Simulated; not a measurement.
# O10RbNb3Sr2, r2SCAN: a self-consistent calculation at fixed positions

Program: an electronic-structure code (development build), plane waves with its own PAW datasets. The cell matches entry 1526803 of the Crystallography Open Database, at 1.000 times its volume per atom.

## Input

Lengths are in Å, energies in eV and positions fractional. Keys for the starting density, mixing and convergence are left out.

```yaml
crystal:
  lattice:
    - [3.8944, 0.0, 0.0]
    - [0.0, 3.8944, 0.0]
    - [0.0, 0.0, 15.271]
  atoms:
    - { symbol: O, position: [0.0, 0.5, 0.265] }
    - { symbol: O, position: [0.5, 0.0, 0.265] }
    - { symbol: O, position: [0.0, 0.5, 0.735] }
    - { symbol: O, position: [0.5, 0.0, 0.735] }
    - { symbol: O, position: [0.0, 0.0, 0.4] }
    - { symbol: O, position: [0.0, 0.0, 0.6] }
    - { symbol: Rb, position: [0.5, 0.5, 0.5] }
    - { symbol: O, position: [0.0, 0.5, 0.0] }
    - { symbol: O, position: [0.5, 0.0, 0.0] }
    - { symbol: Nb, position: [0.0, 0.0, 0.0] }
    - { symbol: Nb, position: [0.0, 0.0, 0.2887] }
    - { symbol: Nb, position: [0.0, 0.0, 0.7113] }
    - { symbol: Sr, position: [0.5, 0.5, 0.1461] }
    - { symbol: Sr, position: [0.5, 0.5, 0.8539] }
    - { symbol: O, position: [0.0, 0.0, 0.129] }
    - { symbol: O, position: [0.0, 0.0, 0.871] }
kpoints:
  mp_grid: { grid: [5, 5, 2], shift: [0.0, 0.0, 0.0] }
magnetization:
  spin_polarized: false
scf:
  occupations: { method: gaussian, width: 0.052 }
  lower_state_search: "off"
hamiltonian:
  pseudopotentials: { kind: paw }
  xc: r2scan
basis:
  ecutwfc: 500
```

## Result

- Free energy: -29787.5625 eV per cell, -1861.7227 eV per atom (its zero depends on the PAW datasets)
- Energy extrapolated to zero smearing: -29787.5625 eV per cell
- Valence electrons: 128
- k-points at the start of the run: 12
- Spin: not polarised

Electrons near each atom are the smooth valence density's integral over a sphere (radii in Å: O 0.95, Rb 1.40, Nb 1.40, Sr 1.40). The spheres may overlap, only waves up to 11 Å⁻¹ are summed, and the values aren't ionic charges.

| Atom | Electrons |
|---|---|
| O 1 | 5.83 |
| O 2 | 5.83 |
| O 3 | 5.83 |
| O 4 | 5.83 |
| O 5 | 5.83 |
| O 6 | 5.83 |
| Rb 7 | 7.44 |
| O 8 | 5.86 |
| O 9 | 5.86 |
| Nb 10 | 12.30 |
| Nb 11 | 12.50 |
| Nb 12 | 12.50 |
| Sr 13 | 8.03 |
| Sr 14 | 8.03 |
| O 15 | 5.75 |
| O 16 | 5.75 |

Long-wave Fourier components of the smooth valence density, as its integral over the cell times exp(-iG·r), in electrons:

| h k l | d, Å | Re | Im |
|---|---|---|---|
| 0 0 1 | 15.271 | 17.7 | 0.00 |
| 0 0 2 | 7.636 | -13.8 | 0.00 |
| 0 0 3 | 5.090 | 15.2 | 0.00 |
| 0 1 0 | 3.894 | 28.2 | 0.00 |
| 1 0 0 | 3.894 | 28.2 | 0.00 |
| 0 0 4 | 3.818 | 23.3 | 0.00 |
| 0 1 1 | 3.774 | 1.21 | 0.00 |
| 0 1 -1 | 3.774 | 1.21 | 0.00 |
| 1 0 1 | 3.774 | 1.21 | 0.00 |
| 1 0 -1 | 3.774 | 1.21 | 0.00 |
| 0 1 2 | 3.469 | -5.29 | 0.00 |
| 0 1 -2 | 3.469 | -5.29 | 0.00 |
| 1 0 2 | 3.469 | -5.29 | 0.00 |
| 1 0 -2 | 3.469 | -5.29 | 0.00 |

This state isn't known to be the ground state.
